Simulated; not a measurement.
# Sr4Pb2As4, PBE: a self-consistent calculation at fixed positions

Program: an electronic-structure code (development build), plane waves with its own PAW datasets. The cell is a known structure type with other elements put in, then strained and with its atoms displaced. It was generated, and needn't be a real material.

## Input

Lengths are in Å, energies in eV and positions fractional. Keys for the starting density, mixing and convergence are left out.

```yaml
crystal:
  lattice:
    - [4.593811, -0.00676, 0.05541]
    - [2.309758, -8.876878, 0.271899]
    - [-0.094577, 0.219246, -7.988078]
  atoms:
    - { symbol: Sr, position: [0.27776, 0.40738, 0.383316] }
    - { symbol: Sr, position: [0.694388, 0.592115, 0.903516] }
    - { symbol: Sr, position: [0.456628, 0.082534, 0.729969] }
    - { symbol: Sr, position: [0.52611, 0.941435, 0.233913] }
    - { symbol: Pb, position: [0.1, 0.807588, 0.577429] }
    - { symbol: Pb, position: [0.898208, 0.188899, 0.072248] }
    - { symbol: As, position: [0.067736, 0.865958, 0.946717] }
    - { symbol: As, position: [0.948436, 0.125993, 0.438742] }
    - { symbol: As, position: [0.32847, 0.34757, 0.987198] }
    - { symbol: As, position: [0.689765, 0.648293, 0.480348] }
kpoints:
  mp_grid: { grid: [4, 2, 3], shift: [0.5, 0.5, 0.0] }
magnetization:
  spin_polarized: false
scf:
  occupations: { method: fermi_dirac }
  lower_state_search: "off"
hamiltonian:
  pseudopotentials: { kind: paw }
  xc: pbe
basis:
  ecutwfc: 420
```

## Result

- Free energy: -57421.4659 eV per cell, -5742.1466 eV per atom (its zero depends on the PAW datasets)
- Energy extrapolated to zero smearing: -57421.4478 eV per cell
- Valence electrons: 128
- k-points at the start of the run: 12
- Spin: not polarised

Electrons near each atom are the smooth valence density's integral over a sphere (radii in Å: Sr 1.40, Pb 1.40, As 1.40). The spheres may overlap, only waves up to 11 Å⁻¹ are summed, and the values aren't ionic charges.

| Atom | Electrons |
|---|---|
| Sr 1 | 8.00 |
| Sr 2 | 7.97 |
| Sr 3 | 8.02 |
| Sr 4 | 8.02 |
| Pb 5 | 12.08 |
| Pb 6 | 12.09 |
| As 7 | 13.98 |
| As 8 | 14.00 |
| As 9 | 14.09 |
| As 10 | 14.04 |

Long-wave Fourier components of the smooth valence density, as its integral over the cell times exp(-iG·r), in electrons:

| h k l | d, Å | Re | Im |
|---|---|---|---|
| 0 1 0 | 8.863 | 13.4 | -0.85 |
| 0 0 1 | 7.977 | 0.96 | -1.81 |
| 0 1 -1 | 6.098 | 12.9 | -15.2 |
| 0 1 1 | 5.774 | -13.5 | -15.1 |
| 1 1 0 | 4.448 | 10.7 | 0.14 |
| 1 0 0 | 4.444 | 12.9 | -1.51 |
| 0 2 0 | 4.432 | -10.8 | -1.81 |
| 0 0 2 | 3.989 | 43.2 | 14.2 |
| 0 2 -1 | 3.968 | -1.00 | 27.7 |
| 1 1 -1 | 3.947 | 8.21 | 10.9 |
| 1 0 -1 | 3.898 | -7.83 | -9.51 |
| 1 0 1 | 3.867 | 3.41 | -10.8 |
| 1 1 1 | 3.826 | -3.46 | 12.8 |
| 0 2 1 | 3.787 | -1.80 | 22.9 |

This state isn't known to be the ground state.
